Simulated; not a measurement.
# Ag2DyZr2Ti2As2, PBE: a self-consistent calculation at fixed positions

Program: an electronic-structure code (development build), plane waves with its own PAW datasets. The cell is a stack of two films. It was generated, and needn't be a real material.

## Input

Lengths are in Å, energies in eV and positions fractional. Keys for the starting density, mixing and convergence are left out.

```yaml
crystal:
  lattice:
    - [3.721864, -0.008917, 0.116018]
    - [0.008917, -3.705525, -0.098739]
    - [0.389533, 0.331518, 12.761383]
  atoms:
    - { symbol: Ag, position: [0.734715, 0.764846, 0.302654] }
    - { symbol: Ag, position: [0.716074, 0.727035, 0.055658] }
    - { symbol: Dy, position: [0.229527, 0.256036, 0.175646] }
    - { symbol: Zr, position: [0.398833, 0.095711, 0.517091] }
    - { symbol: Zr, position: [0.883019, 0.567735, 0.688263] }
    - { symbol: Ti, position: [0.387033, 0.575463, 0.905143] }
    - { symbol: Ti, position: [0.889057, 0.094412, 0.910257] }
    - { symbol: As, position: [0.408156, 0.09827, 0.749158] }
    - { symbol: As, position: [0.903263, 0.591468, 0.458199] }
kpoints:
  mp_grid: { grid: [5, 5, 2], shift: [0.0, 0.5, 0.0] }
magnetization:
  spin_polarized: false
scf:
  occupations: { method: fermi_dirac }
  lower_state_search: "off"
hamiltonian:
  pseudopotentials: { kind: paw }
  xc: pbe
basis:
  ecutwfc: 420
```

## Result

- Free energy: -48865.3978 eV per cell, -5429.4886 eV per atom (its zero depends on the PAW datasets)
- Energy extrapolated to zero smearing: -48864.9114 eV per cell
- Valence electrons: 136
- k-points at the start of the run: 26
- Spin: not polarised

Electrons near each atom are the smooth valence density's integral over a sphere (radii in Å: Ag 1.40, Dy 1.40, Zr 1.40, Ti 1.40, As 1.40). The spheres may overlap, only waves up to 11 Å⁻¹ are summed, and the values aren't ionic charges.

| Atom | Electrons |
|---|---|
| Ag 1 | 18.30 |
| Ag 2 | 18.38 |
| Dy 3 | 17.91 |
| Zr 4 | 10.03 |
| Zr 5 | 10.08 |
| Ti 6 | 11.22 |
| Ti 7 | 11.16 |
| As 8 | 14.46 |
| As 9 | 14.53 |

Long-wave Fourier components of the smooth valence density, as its integral over the cell times exp(-iG·r), in electrons:

| h k l | d, Å | Re | Im |
|---|---|---|---|
| 0 0 1 | 12.730 | 9.62 | -5.76 |
| 0 0 2 | 6.365 | -1.62 | 2.16 |
| 0 0 3 | 4.243 | -6.51 | -5.47 |
| 1 0 0 | 3.716 | -3.14 | 14.9 |
| 0 1 0 | 3.702 | -2.77 | 11.8 |
| 1 0 1 | 3.628 | 2.89 | -8.62 |
| 0 1 -1 | 3.606 | -8.81 | -7.17 |
| 1 0 -1 | 3.510 | -15.9 | 5.20 |
| 0 1 1 | 3.505 | 14.3 | 3.99 |
| 1 0 2 | 3.300 | -5.14 | 13.6 |
| 0 1 -2 | 3.276 | 2.87 | 12.5 |
| 0 0 4 | 3.182 | 12.7 | 11.1 |
| 0 1 2 | 3.129 | -20.2 | 12.5 |
| 1 0 -2 | 3.126 | 17.0 | 9.76 |

This state isn't known to be the ground state.
